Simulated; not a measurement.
# F3VCa, PBE0: a self-consistent calculation at fixed positions

Program: an electronic-structure code (development build), plane waves with its own PAW datasets. The cell is a known structure type with other elements put in, at an estimated volume. It was generated, and needn't be a real material.

## Input

Lengths are in Å, energies in eV and positions fractional. Keys for the starting density, mixing and convergence are left out.

```yaml
crystal:
  lattice:
    - [3.94682774, 0.0, 0.0]
    - [0.0, 3.94682774, 0.0]
    - [0.0, 0.0, 3.94682774]
  atoms:
    - { symbol: F, position: [0.0, 0.5, 0.5] }
    - { symbol: F, position: [0.5, 0.0, 0.5] }
    - { symbol: F, position: [0.5, 0.5, 0.0] }
    - { symbol: V, position: [0.0, 0.0, 0.0], spin: 2.0 }
    - { symbol: Ca, position: [0.5, 0.5, 0.5] }
kpoints:
  mp_grid: { grid: [3, 3, 3], shift: [0, 0, 0] }
magnetization:
  spin_polarized: true
scf:
  occupations: { method: fermi_dirac }
hamiltonian:
  pseudopotentials: { kind: paw }
  xc: pbe0
basis:
  ecutwfc: 420
```

## Result

The hybrid ran on the mesh above. Its free energy and density were then corrected to a 5×5×5 mesh, by adding the change that a PBE run showed between the two meshes.

- Free energy: -7156.2666 eV per cell, -1431.2533 eV per atom (its zero depends on the PAW datasets)
- Valence electrons: 44
- Spin: collinear
- Total spin moment of the cell: about 4.1 μB

Electrons near each atom are the smooth valence density's integral over a sphere (radii in Å: F 0.96, V 1.40, Ca 1.40). The spheres may overlap, only waves up to 11 Å⁻¹ are summed, and the values aren't ionic charges. The spin moments are the program's own, from other spheres that don't overlap.

| Atom | Electrons | Spin moment, μB |
|---|---|---|
| F 1 | 6.84 | 0.02 |
| F 2 | 6.84 | 0.02 |
| F 3 | 6.84 | 0.02 |
| V 4 | 11.69 | 3.39 |
| Ca 5 | 9.90 | 0.00 |

Long-wave Fourier components of the smooth valence density, as its integral over the cell times exp(-iG·r), in electrons:

| h k l | d, Å | Re | Im |
|---|---|---|---|
| 0 0 1 | 3.947 | -3.26 | 0.00 |
| 0 1 0 | 3.947 | -3.26 | 0.00 |
| 1 0 0 | 3.947 | -3.26 | 0.00 |
| 0 1 1 | 2.791 | 8.31 | 0.00 |
| 0 1 -1 | 2.791 | 8.11 | 0.00 |
| 1 0 1 | 2.791 | 8.11 | 0.00 |
| 1 0 -1 | 2.791 | 8.30 | 0.00 |
| 1 1 0 | 2.791 | 8.11 | 0.00 |
| 1 -1 0 | 2.791 | 8.31 | 0.00 |
| 1 1 1 | 2.279 | 16.3 | 0.00 |
| 1 1 -1 | 2.279 | 16.3 | 0.00 |
| 1 -1 1 | 2.279 | 16.3 | 0.00 |
| 1 -1 -1 | 2.279 | 16.5 | 0.00 |
| 0 0 2 | 1.973 | 21.5 | 0.00 |

This state isn't known to be the ground state. A hybrid can settle in a wrong state on a partly filled d or f shell, so these values are doubtful.
